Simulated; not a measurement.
# Ga2N2, PBE: a self-consistent calculation at fixed positions

Program: an electronic-structure code (development build), plane waves with its own PAW datasets. The cell is strained, with displaced atoms. It was generated, and needn't be a real material.

## Input

Lengths are in Å, energies in eV and positions fractional. Keys for the starting density, mixing and convergence are left out.

```yaml
crystal:
  lattice:
    - [3.2815, -0.016103, 0.014362]
    - [-1.654695, 2.812118, -0.010214]
    - [0.023391, -0.005704, 5.267806]
  atoms:
    - { symbol: Ga, position: [0.659299, 0.286522, 0.590825] }
    - { symbol: Ga, position: [0.275813, 0.589976, 0.049109] }
    - { symbol: "N", position: [0.638955, 0.343007, 0.956713] }
    - { symbol: "N", position: [0.334423, 0.627962, 0.480042] }
kpoints:
  mp_grid: { grid: [6, 6, 4], shift: [0.0, 0.0, 0.5] }
magnetization:
  spin_polarized: false
scf:
  occupations: { method: fermi_dirac }
  lower_state_search: "off"
hamiltonian:
  pseudopotentials: { kind: paw }
  xc: pbe
basis:
  ecutwfc: 420
```

## Result

- Free energy: -8335.1053 eV per cell, -2083.7763 eV per atom (its zero depends on the PAW datasets)
- Energy extrapolated to zero smearing: -8335.1053 eV per cell
- Valence electrons: 36
- k-points at the start of the run: 72
- Spin: not polarised

Electrons near each atom are the smooth valence density's integral over a sphere (radii in Å: Ga 1.40, N 1.02). The spheres may overlap, only waves up to 11 Å⁻¹ are summed, and the values aren't ionic charges.

| Atom | Electrons |
|---|---|
| Ga 1 | 12.85 |
| Ga 2 | 12.73 |
| N 3 | 5.07 |
| N 4 | 4.89 |

Long-wave Fourier components of the smooth valence density, as its integral over the cell times exp(-iG·r), in electrons:

| h k l | d, Å | Re | Im |
|---|---|---|---|
| 0 0 1 | 5.268 | 1.04 | 3.28 |
| 1 -1 0 | 2.844 | -11.5 | 1.74 |
| 1 0 0 | 2.820 | -9.98 | -1.55 |
| 0 1 0 | 2.804 | -13.5 | -4.19 |
| 0 0 2 | 2.634 | 16.0 | -10.1 |
| 1 -1 1 | 2.512 | 8.27 | 4.30 |
| 1 -1 -1 | 2.494 | -4.83 | 8.76 |
| 1 0 1 | 2.493 | -4.98 | -11.0 |
| 1 0 -1 | 2.479 | 9.09 | -6.45 |
| 0 1 -1 | 2.477 | -11.0 | 5.51 |
| 0 1 1 | 2.473 | 1.96 | 7.27 |
| 1 -1 2 | 1.941 | -5.42 | 8.78 |
| 1 0 2 | 1.931 | -3.46 | -0.31 |
| 1 -1 -2 | 1.924 | -4.80 | -2.20 |

This state isn't known to be the ground state.
